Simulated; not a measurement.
# Sc2Ce2B2, PBE: a self-consistent calculation at fixed positions

Program: an electronic-structure code (development build), plane waves with its own PAW datasets. The cell is a known structure type with other elements put in, at an estimated volume. It was generated, and needn't be a real material.

## Input

Lengths are in Å, energies in eV and positions fractional. Keys for the starting density, mixing and convergence are left out.

```yaml
crystal:
  lattice:
    - [0.0, 4.136318, 0.0]
    - [4.136318, 0.0, 0.0]
    - [2.068159, 2.068159, -7.598498]
  atoms:
    - { symbol: Sc, position: [0.5, 0.0, 0.0] }
    - { symbol: Sc, position: [0.0, 0.5, 0.0] }
    - { symbol: Ce, position: [0.326, 0.326, 0.348] }
    - { symbol: Ce, position: [0.674, 0.674, 0.652] }
    - { symbol: B, position: [0.124, 0.124, 0.752] }
    - { symbol: B, position: [0.876, 0.876, 0.248] }
kpoints:
  mp_grid: { grid: [5, 5, 3], shift: [0.0, 0.0, 0.5] }
magnetization:
  spin_polarized: false
scf:
  occupations: { method: gaussian, width: 0.0484 }
  lower_state_search: "off"
hamiltonian:
  pseudopotentials: { kind: paw }
  xc: pbe
basis:
  ecutwfc: 420
```

## Result

- Free energy: -17733.8800 eV per cell, -2955.6467 eV per atom (its zero depends on the PAW datasets)
- Energy extrapolated to zero smearing: -17733.8716 eV per cell
- Valence electrons: 52
- k-points at the start of the run: 24
- Spin: not polarised

Electrons near each atom are the smooth valence density's integral over a sphere (radii in Å: Sc 1.40, Ce 1.40, B 1.15). The spheres may overlap, only waves up to 11 Å⁻¹ are summed, and the values aren't ionic charges.

| Atom | Electrons |
|---|---|
| Sc 1 | 9.60 |
| Sc 2 | 9.60 |
| Ce 3 | 9.29 |
| Ce 4 | 9.29 |
| B 5 | 2.40 |
| B 6 | 2.40 |

Long-wave Fourier components of the smooth valence density, as its integral over the cell times exp(-iG·r), in electrons:

| h k l | d, Å | Re | Im |
|---|---|---|---|
| 0 0 1 | 7.598 | 8.18 | 0.00 |
| 0 1 0 | 3.991 | -3.33 | 0.00 |
| 0 1 1 | 3.991 | -3.33 | 0.00 |
| 1 0 0 | 3.991 | -3.33 | 0.00 |
| 1 0 1 | 3.991 | -3.33 | 0.00 |
| 0 0 2 | 3.799 | 6.85 | 0.00 |
| 0 1 2 | 3.204 | 7.77 | 0.00 |
| 0 1 -1 | 3.204 | 7.77 | 0.00 |
| 1 0 2 | 3.204 | 7.77 | 0.00 |
| 1 0 -1 | 3.204 | 7.77 | 0.00 |
| 1 1 1 | 2.925 | -0.96 | 0.00 |
| 1 -1 0 | 2.925 | -0.96 | 0.00 |
| 1 1 0 | 2.730 | -15.9 | 0.00 |
| 1 1 2 | 2.730 | -15.9 | 0.00 |

This state isn't known to be the ground state.
